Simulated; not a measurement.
# Zr4H4Pb2F2Br2, PBE: a self-consistent calculation at fixed positions

Program: an electronic-structure code (development build), plane waves with its own PAW datasets. The cell is a stack of two films. It was generated, and needn't be a real material.

## Input

Lengths are in Å, energies in eV and positions fractional. Keys for the starting density, mixing and convergence are left out.

```yaml
crystal:
  lattice:
    - [4.342236, 0.016775, -0.018539]
    - [-0.016775, -4.335773, 0.004103]
    - [-0.054661, -0.012097, 12.687911]
  atoms:
    - { symbol: Zr, position: [0.4247, 0.195509, 0.366609] }
    - { symbol: Zr, position: [0.956419, 0.151235, 0.16292] }
    - { symbol: Zr, position: [0.937375, 0.594761, 0.366445] }
    - { symbol: Zr, position: [0.398838, 0.676715, 0.164467] }
    - { symbol: H, position: [0.195916, 0.860718, 0.261305] }
    - { symbol: H, position: [0.661736, 0.420327, 0.048328] }
    - { symbol: H, position: [0.211446, 0.875217, 0.056258] }
    - { symbol: H, position: [0.677802, 0.414369, 0.240863] }
    - { symbol: Pb, position: [0.080078, 0.836076, 0.51091] }
    - { symbol: Pb, position: [0.518961, 0.34722, 0.822605] }
    - { symbol: F, position: [0.507799, 0.813612, 0.918641] }
    - { symbol: F, position: [0.005094, 0.317267, 0.943991] }
    - { symbol: Br, position: [0.025549, 0.850634, 0.750738] }
    - { symbol: Br, position: [0.48867, 0.325699, 0.590227] }
kpoints:
  mp_grid: { grid: [4, 4, 2], shift: [0.5, 0.0, 0.5] }
magnetization:
  spin_polarized: false
scf:
  occupations: { method: fermi_dirac }
  lower_state_search: "off"
hamiltonian:
  pseudopotentials: { kind: paw }
  xc: pbe
basis:
  ecutwfc: 420
```

## Result

- Free energy: -47790.9370 eV per cell, -3413.6384 eV per atom (its zero depends on the PAW datasets)
- Energy extrapolated to zero smearing: -47790.8512 eV per cell
- Valence electrons: 108
- k-points at the start of the run: 16
- Spin: not polarised

Electrons near each atom are the smooth valence density's integral over a sphere (radii in Å: Zr 1.40, H 0.66, Pb 1.40, F 0.96, Br 1.40). The spheres may overlap, only waves up to 11 Å⁻¹ are summed, and the values aren't ionic charges.

| Atom | Electrons |
|---|---|
| Zr 1 | 10.18 |
| Zr 2 | 10.03 |
| Zr 3 | 10.70 |
| Zr 4 | 10.29 |
| H 5 | 0.79 |
| H 6 | 0.59 |
| H 7 | 0.70 |
| H 8 | 0.75 |
| Pb 9 | 12.43 |
| Pb 10 | 11.76 |
| F 11 | 6.63 |
| F 12 | 6.60 |
| Br 13 | 6.05 |
| Br 14 | 6.12 |

Long-wave Fourier components of the smooth valence density, as its integral over the cell times exp(-iG·r), in electrons:

| h k l | d, Å | Re | Im |
|---|---|---|---|
| 0 0 1 | 12.688 | -2.08 | -10.2 |
| 0 0 2 | 6.344 | -2.09 | 14.0 |
| 1 0 0 | 4.342 | 0.35 | -8.09 |
| 0 1 0 | 4.336 | -3.31 | -1.67 |
| 0 0 3 | 4.229 | -17.2 | 1.73 |
| 1 0 -1 | 4.119 | -5.61 | 12.5 |
| 0 1 1 | 4.105 | -0.09 | -6.85 |
| 0 1 -1 | 4.100 | -5.73 | -5.89 |
| 1 0 1 | 4.097 | -11.1 | -3.38 |
| 1 0 -2 | 3.598 | 11.7 | 2.98 |
| 0 1 2 | 3.583 | 9.47 | -0.68 |
| 0 1 -2 | 3.576 | -1.52 | 12.7 |
| 1 0 2 | 3.569 | 5.46 | -9.23 |
| 0 0 4 | 3.172 | -12.4 | 5.10 |

This state isn't known to be the ground state.
